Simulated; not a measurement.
# F6CoSn, PBE +U with spin-orbit coupling: a self-consistent calculation at fixed positions

Program: an electronic-structure code (development build), plane waves with its own PAW datasets. The cell is a known structure type with other elements put in, at an estimated volume. It was generated, and needn't be a real material.

## Input

Lengths are in Å, energies in eV and positions fractional. Keys for the starting density, mixing and convergence are left out.

```yaml
crystal:
  lattice:
    - [5.159926, 0.0, 0.0]
    - [-2.579963, 4.46863, 0.0]
    - [0.0, -2.979084, 4.634642]
  atoms:
    - { symbol: F, position: [0.421, 0.23, 0.249] }
    - { symbol: F, position: [0.019, 0.44, 0.249] }
    - { symbol: F, position: [0.809, 0.828, 0.249] }
    - { symbol: F, position: [0.579, 0.77, 0.751] }
    - { symbol: F, position: [0.981, 0.56, 0.751] }
    - { symbol: F, position: [0.191, 0.172, 0.751] }
    - { symbol: Co, position: [0.5, 0.0, 0.5], spin: 3, spin_axis: [1.0, 0.0, 0.0] }
    - { symbol: Sn, position: [0.0, 0.0, 0.0] }
kpoints:
  mp_grid: { grid: [4, 5, 4], shift: [0.5, 0.0, 0.5] }
magnetization:
  noncollinear: true
  spin_orbit: true
scf:
  occupations: { method: fermi_dirac }
hamiltonian:
  pseudopotentials: { kind: paw_fr }
  xc: pbe
  hubbard:
    sites: [{ species: Co, l: d, u_eff: 1.43 }]
    projectors: all-electron-ortho-atomic
basis:
  ecutwfc: 420
```

## Result

- Free energy: -16001.7663 eV per cell, -2000.2208 eV per atom (its zero depends on the PAW datasets)
- Energy extrapolated to zero smearing: -16001.7663 eV per cell
- Valence electrons: 73
- k-points at the start of the run: 40
- Spin: spinor wavefunctions
- Total spin moment of the cell: about (3.0, 0.0, 0.0) μB

Electrons near each atom are the smooth valence density's integral over a sphere (radii in Å: F 0.96, Co 1.39, Sn 1.40). The spheres may overlap, only waves up to 11 Å⁻¹ are summed, and the values aren't ionic charges. The spin moments are the program's own, under a smooth weight round each atom that overlaps its neighbours', so an atom can show some of a neighbour's spin and they needn't add up to the total.

| Atom | Electrons | Spin moment (x, y, z), μB |
|---|---|---|
| F 1 | 6.70 | 0.05, 0.00, 0.00 |
| F 2 | 6.70 | 0.05, 0.00, 0.00 |
| F 3 | 6.70 | 0.05, 0.00, 0.00 |
| F 4 | 6.70 | 0.05, 0.00, 0.00 |
| F 5 | 6.70 | 0.05, 0.00, 0.00 |
| F 6 | 6.70 | 0.05, 0.00, 0.00 |
| Co 7 | 15.40 | 2.66, 0.00, 0.00 |
| Sn 8 | 12.95 | 0.01, 0.00, 0.00 |

Eigenvalues of the Hubbard occupation matrices (spin and orbital together):

- Co 7 3d: 0.02 0.08 0.08 1.00 1.00 1.00 1.00 1.00 1.00 1.00

Long-wave Fourier components of the smooth valence density, as its integral over the cell times exp(-iG·r), in electrons:

| h k l | d, Å | Re | Im |
|---|---|---|---|
| 0 0 1 | 4.635 | -3.67 | 0.00 |
| 0 1 -1 | 4.254 | 1.99 | 0.00 |
| 1 0 0 | 4.254 | 1.99 | 0.00 |
| 1 -1 0 | 4.254 | 1.99 | 0.00 |
| 0 1 0 | 3.759 | 18.7 | 0.00 |
| 1 0 -1 | 3.759 | 18.7 | 0.00 |
| 1 -1 1 | 3.759 | 18.7 | 0.00 |
| 1 0 1 | 2.744 | 22.8 | 0.00 |
| 1 -1 -1 | 2.744 | 22.8 | 0.00 |
| 0 1 -2 | 2.744 | 22.8 | 0.00 |
| 1 1 -1 | 2.580 | 5.19 | 0.00 |
| 1 -2 1 | 2.580 | 5.19 | 0.00 |
| 2 -1 0 | 2.580 | 5.19 | 0.00 |
| 0 1 1 | 2.361 | -8.93 | 0.00 |

This state isn't known to be the ground state.
